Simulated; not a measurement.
# Ni4O4, a composed functional: a self-consistent calculation at fixed positions

Program: an electronic-structure code (development build), plane waves with its own PAW datasets. The cell is strained, with displaced atoms. It was generated, and needn't be a real material.

## Input

Lengths are in Å, energies in eV and positions fractional. Keys for the starting density, mixing and convergence are left out.

```yaml
crystal:
  lattice:
    - [4.357567, 0.843892, 2.373516]
    - [-1.449092, 0.83874, 2.369028]
    - [1.449775, -4.189766, 2.368054]
  atoms:
    - { symbol: Ni, position: [0.98896, 0.970801, 0.96926] }
    - { symbol: Ni, position: [0.001034, 0.507379, 0.511043] }
    - { symbol: Ni, position: [0.486439, 0.471217, 0.005646] }
    - { symbol: Ni, position: [0.503039, 0.986493, 0.480328] }
    - { symbol: O, position: [0.234874, 0.017343, 0.28892] }
    - { symbol: O, position: [0.272629, 0.491714, 0.730456] }
    - { symbol: O, position: [0.781005, 0.456445, 0.220946] }
    - { symbol: O, position: [0.758725, 0.985619, 0.761797] }
kpoints:
  mp_grid: { grid: [2, 4, 2], shift: [0, 0, 0] }
magnetization:
  spin_polarized: false
scf:
  occupations: { method: fermi_dirac }
hamiltonian:
  pseudopotentials: { kind: paw }
  xc: { preset: r2scan0, exx: 0.057 }
basis:
  ecutwfc: 500
```

## Result

The hybrid ran on the mesh above. Its free energy and density were then corrected to a 4×6×4 mesh, by adding the change that an r2SCAN run showed between the two meshes.

- Free energy: -25646.0281 eV per cell, -3205.7535 eV per atom (its zero depends on the PAW datasets)
- Valence electrons: 96
- k-points at the start of the run: 12
- Spin: not polarised

Electrons near each atom are the smooth valence density's integral over a sphere (radii in Å: Ni 1.38, O 0.95). The spheres may overlap, only waves up to 11 Å⁻¹ are summed, and the values aren't ionic charges.

| Atom | Electrons |
|---|---|
| Ni 1 | 18.27 |
| Ni 2 | 18.14 |
| Ni 3 | 17.79 |
| Ni 4 | 17.98 |
| O 5 | 5.73 |
| O 6 | 5.72 |
| O 7 | 5.70 |
| O 8 | 5.75 |

Long-wave Fourier components of the smooth valence density, as its integral over the cell times exp(-iG·r), in electrons:

| h k l | d, Å | Re | Im |
|---|---|---|---|
| 1 0 0 | 4.748 | 1.07 | -0.09 |
| 0 0 1 | 4.741 | -0.71 | 1.80 |
| 1 0 1 | 4.105 | -0.44 | 7.20 |
| 1 0 -1 | 2.907 | 0.06 | -1.71 |
| 0 1 0 | 2.901 | 0.06 | 0.29 |
| 2 0 1 | 2.477 | -0.98 | 5.64 |
| 1 1 0 | 2.477 | -0.34 | 6.13 |
| 0 1 -1 | 2.475 | 0.96 | -1.97 |
| 1 0 2 | 2.475 | -0.17 | 0.49 |
| 1 -1 0 | 2.474 | 0.28 | -1.40 |
| 0 1 1 | 2.474 | -2.93 | -1.31 |
| 2 0 0 | 2.374 | 33.3 | 5.24 |
| 0 0 2 | 2.370 | 32.4 | 5.00 |
| 1 1 1 | 2.370 | 31.5 | 8.70 |

This state isn't known to be the ground state.
